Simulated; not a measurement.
# Li2PbCd, PBE: a self-consistent calculation at fixed positions

Program: an electronic-structure code (development build), plane waves with its own PAW datasets. The cell is strained, with displaced atoms. It was generated, and needn't be a real material.

## Input

Lengths are in Å, energies in eV and positions fractional. Keys for the starting density, mixing and convergence are left out.

```yaml
crystal:
  lattice:
    - [0.039064, 3.304211, 3.428554]
    - [3.686595, -0.078951, 3.546569]
    - [3.648877, 3.384507, -0.041233]
  atoms:
    - { symbol: Li, position: [0.136797, 0.279874, 0.296578] }
    - { symbol: Pb, position: [0.004866, 0.05074, 0.968644] }
    - { symbol: Cd, position: [0.723744, 0.775919, 0.792329] }
    - { symbol: Li, position: [0.493514, 0.525262, 0.524273] }
kpoints:
  mp_grid: { grid: [5, 4, 5], shift: [0.0, 0.5, 0.0] }
magnetization:
  spin_polarized: false
scf:
  occupations: { method: fermi_dirac }
  lower_state_search: "off"
hamiltonian:
  pseudopotentials: { kind: paw }
  xc: pbe
basis:
  ecutwfc: 420
```

## Result

- Free energy: -20570.9332 eV per cell, -5142.7333 eV per atom (its zero depends on the PAW datasets)
- Energy extrapolated to zero smearing: -20570.9179 eV per cell
- Valence electrons: 40
- k-points at the start of the run: 50
- Spin: not polarised

Electrons near each atom are the smooth valence density's integral over a sphere (radii in Å: Li 1.40, Pb 1.40, Cd 1.40). The spheres may overlap, only waves up to 11 Å⁻¹ are summed, and the values aren't ionic charges.

| Atom | Electrons |
|---|---|
| Li 1 | 2.59 |
| Pb 2 | 12.12 |
| Cd 3 | 18.76 |
| Li 4 | 2.50 |

Long-wave Fourier components of the smooth valence density, as its integral over the cell times exp(-iG·r), in electrons:

| h k l | d, Å | Re | Im |
|---|---|---|---|
| 0 1 0 | 4.143 | 9.44 | 10.9 |
| 0 0 1 | 4.087 | 11.0 | 15.5 |
| 1 1 1 | 4.014 | 2.91 | -14.1 |
| 1 0 0 | 3.958 | 6.29 | 13.5 |
| 0 1 1 | 3.648 | -4.68 | 5.49 |
| 1 1 0 | 3.505 | -6.36 | -4.26 |
| 1 0 1 | 3.381 | -5.97 | 1.84 |
| 1 2 1 | 2.555 | 19.5 | -8.32 |
| 1 0 -1 | 2.501 | 18.9 | 5.26 |
| 0 1 -1 | 2.492 | 20.0 | -1.54 |
| 1 1 2 | 2.481 | 18.9 | -6.39 |
| 1 -1 0 | 2.478 | 19.2 | 7.03 |
| 2 1 1 | 2.379 | 19.0 | -1.16 |
| 0 2 1 | 2.198 | -1.67 | -8.68 |

This state isn't known to be the ground state.
